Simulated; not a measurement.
# La2Br3, a composed functional: a self-consistent calculation at fixed positions

Program: an electronic-structure code (development build), plane waves with its own PAW datasets. The cell is a known structure type with other elements put in, at an estimated volume, with no exact symmetry. It was generated, and needn't be a real material.

## Input

Lengths are in Å, energies in eV and positions fractional. Keys for the starting density, mixing and convergence are left out.

```yaml
crystal:
  lattice:
    - [4.87929311, 0.00300388, -0.00465188]
    - [-2.43704495, 4.21370107, -0.00259114]
    - [-0.00724501, -0.00884217, 7.60649747]
  atoms:
    - { symbol: La, position: [0.337974, 0.65214, 0.250896] }
    - { symbol: La, position: [0.684533, 0.33415, 0.751175] }
    - { symbol: Br, position: [0.249029, 0.257023, 0.997444] }
    - { symbol: Br, position: [0.738492, 0.98728, 0.003128] }
    - { symbol: Br, position: [0.985507, 0.741046, 0.999814] }
kpoints:
  mp_grid: { grid: [4, 4, 3], shift: [0.0, 0.0, 0.5] }
magnetization:
  spin_polarized: false
scf:
  occupations: { method: fermi_dirac }
  lower_state_search: "off"
hamiltonian:
  pseudopotentials: { kind: paw }
  xc: { exchange: r2scan, correlation: pbe }
basis:
  ecutwfc: 500
```

## Result

- Free energy: -20896.0775 eV per cell, -4179.2155 eV per atom (its zero depends on the PAW datasets)
- Energy extrapolated to zero smearing: -20895.9977 eV per cell
- Valence electrons: 43
- k-points at the start of the run: 26
- Spin: not polarised

Electrons near each atom are the smooth valence density's integral over a sphere (radii in Å: La 1.40, Br 1.40). The spheres may overlap, only waves up to 11 Å⁻¹ are summed, and the values aren't ionic charges.

| Atom | Electrons |
|---|---|
| La 1 | 8.36 |
| La 2 | 8.36 |
| Br 3 | 7.07 |
| Br 4 | 7.19 |
| Br 5 | 7.15 |

Long-wave Fourier components of the smooth valence density, as its integral over the cell times exp(-iG·r), in electrons:

| h k l | d, Å | Re | Im |
|---|---|---|---|
| 0 0 1 | 7.606 | 18.2 | -0.02 |
| 1 0 0 | 4.225 | -1.68 | 0.79 |
| 1 -1 0 | 4.221 | -1.52 | 0.91 |
| 0 1 0 | 4.215 | -2.79 | 0.06 |
| 0 0 2 | 3.803 | 1.16 | 0.12 |
| 1 0 -1 | 3.698 | 12.7 | -0.29 |
| 1 -1 -1 | 3.691 | -5.66 | 1.16 |
| 0 1 -1 | 3.691 | -5.92 | -0.08 |
| 1 -1 1 | 3.690 | 13.0 | -0.85 |
| 1 0 1 | 3.689 | -6.07 | 1.10 |
| 0 1 1 | 3.683 | 12.2 | 0.52 |
| 1 0 -2 | 2.831 | 5.70 | -0.04 |
| 0 1 -2 | 2.827 | 5.82 | 0.52 |
| 1 -1 -2 | 2.826 | 5.81 | -0.30 |

This state isn't known to be the ground state.
